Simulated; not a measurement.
# LuBr, a composed functional: a self-consistent calculation at fixed positions

Program: an electronic-structure code (development build), plane waves with its own PAW datasets. The cell is a known structure type with other elements put in, at an estimated volume. It was generated, and needn't be a real material.

## Input

Lengths are in Å, energies in eV and positions fractional. Keys for the starting density, mixing and convergence are left out.

```yaml
crystal:
  lattice:
    - [0.0, 3.038108, 3.038108]
    - [3.038108, 0.0, 3.038108]
    - [3.038108, 3.038108, 0.0]
  atoms:
    - { symbol: Lu, position: [0.0, 0.0, 0.0] }
    - { symbol: Br, position: [0.5, 0.5, 0.5] }
kpoints:
  mp_grid: { grid: [5, 5, 5], shift: [0.0, 0.0, 0.0] }
magnetization:
  spin_polarized: false
scf:
  occupations: { method: fermi_dirac }
  lower_state_search: "off"
hamiltonian:
  pseudopotentials: { kind: paw }
  xc: { exchange: { b88: 0.32, slater: 0.68 }, correlation: lda }
basis:
  ecutwfc: 420
```

## Result

- Free energy: -17346.8182 eV per cell, -8673.4091 eV per atom (its zero depends on the PAW datasets)
- Energy extrapolated to zero smearing: -17346.7802 eV per cell
- Valence electrons: 32
- k-points at the start of the run: 10
- Spin: not polarised

Electrons near each atom are the smooth valence density's integral over a sphere (radii in Å: Lu 1.40, Br 1.40). The spheres may overlap, only waves up to 11 Å⁻¹ are summed, and the values aren't ionic charges.

| Atom | Electrons |
|---|---|
| Lu 1 | 22.78 |
| Br 2 | 6.12 |

Long-wave Fourier components of the smooth valence density, as its integral over the cell times exp(-iG·r), in electrons:

| h k l | d, Å | Re | Im |
|---|---|---|---|
| 0 1 0 | 3.508 | 15.0 | 0.00 |
| 1 0 0 | 3.508 | 15.0 | 0.00 |
| 1 1 1 | 3.508 | 15.0 | 0.00 |
| 0 0 1 | 3.508 | 15.0 | 0.00 |
| 0 1 1 | 3.038 | 20.1 | 0.00 |
| 1 0 1 | 3.038 | 20.1 | 0.00 |
| 1 1 0 | 3.038 | 20.1 | 0.00 |
| 1 1 2 | 2.148 | 14.6 | 0.00 |
| 1 2 1 | 2.148 | 14.6 | 0.00 |
| 1 -1 0 | 2.148 | 14.6 | 0.00 |
| 2 1 1 | 2.148 | 14.6 | 0.00 |
| 0 1 -1 | 2.148 | 14.6 | 0.00 |
| 1 0 -1 | 2.148 | 14.6 | 0.00 |
| 0 1 2 | 1.832 | 11.0 | 0.00 |

This state isn't known to be the ground state.
